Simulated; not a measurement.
# CaF6Pd, PBE: a self-consistent calculation at fixed positions

Program: an electronic-structure code (development build), plane waves with its own PAW datasets. The cell is strained, with displaced atoms. It was generated, and needn't be a real material.

## Input

Lengths are in Å, energies in eV and positions fractional. Keys for the starting density, mixing and convergence are left out.

```yaml
crystal:
  lattice:
    - [2.494406, 4.312079, -0.037145]
    - [-2.570474, 4.355996, -0.03511]
    - [-2.547025, 1.427544, 4.681355]
  atoms:
    - { symbol: Ca, position: [0.502902, 0.034866, 0.475491] }
    - { symbol: F, position: [0.300479, 0.824175, 0.80301] }
    - { symbol: F, position: [0.915596, 0.437174, 0.81226] }
    - { symbol: F, position: [0.658837, 0.096026, 0.791255] }
    - { symbol: F, position: [0.762591, 0.165419, 0.200299] }
    - { symbol: F, position: [0.066322, 0.548565, 0.20407] }
    - { symbol: F, position: [0.346412, 0.894374, 0.210238] }
    - { symbol: Pd, position: [0.977895, 0.034454, 0.969161] }
kpoints:
  mp_grid: { grid: [4, 5, 4], shift: [0.0, 0.5, 0.0] }
magnetization:
  spin_polarized: false
scf:
  occupations: { method: fermi_dirac }
  lower_state_search: "off"
hamiltonian:
  pseudopotentials: { kind: paw }
  xc: pbe
basis:
  ecutwfc: 420
```

## Result

- Free energy: -13638.2894 eV per cell, -1704.7862 eV per atom (its zero depends on the PAW datasets)
- Energy extrapolated to zero smearing: -13638.2894 eV per cell
- Valence electrons: 70
- k-points at the start of the run: 42
- Spin: not polarised

Electrons near each atom are the smooth valence density's integral over a sphere (radii in Å: Ca 1.40, F 0.96, Pd 1.40). The spheres may overlap, only waves up to 11 Å⁻¹ are summed, and the values aren't ionic charges.

| Atom | Electrons |
|---|---|
| Ca 1 | 8.82 |
| F 2 | 6.71 |
| F 3 | 6.91 |
| F 4 | 6.95 |
| F 5 | 6.79 |
| F 6 | 6.72 |
| F 7 | 6.78 |
| Pd 8 | 19.66 |

Long-wave Fourier components of the smooth valence density, as its integral over the cell times exp(-iG·r), in electrons:

| h k l | d, Å | Re | Im |
|---|---|---|---|
| 0 0 1 | 4.692 | 18.3 | 1.26 |
| 0 1 1 | 4.196 | 8.01 | 0.26 |
| 1 1 0 | 4.161 | 8.96 | -1.95 |
| 1 0 0 | 4.136 | 9.20 | 2.93 |
| 0 1 0 | 3.747 | 23.3 | -4.18 |
| 1 0 -1 | 3.709 | 24.4 | 1.24 |
| 1 1 1 | 3.663 | 22.8 | -0.51 |
| 1 1 -1 | 2.754 | 12.7 | -5.68 |
| 0 1 2 | 2.740 | 11.6 | 1.52 |
| 1 0 1 | 2.721 | 13.0 | 2.37 |
| 1 -1 -1 | 2.532 | 4.91 | 2.89 |
| 1 2 1 | 2.528 | 0.04 | -3.18 |
| 2 1 0 | 2.491 | -2.73 | 1.30 |
| 0 1 -1 | 2.381 | 3.88 | -2.32 |

This state isn't known to be the ground state.
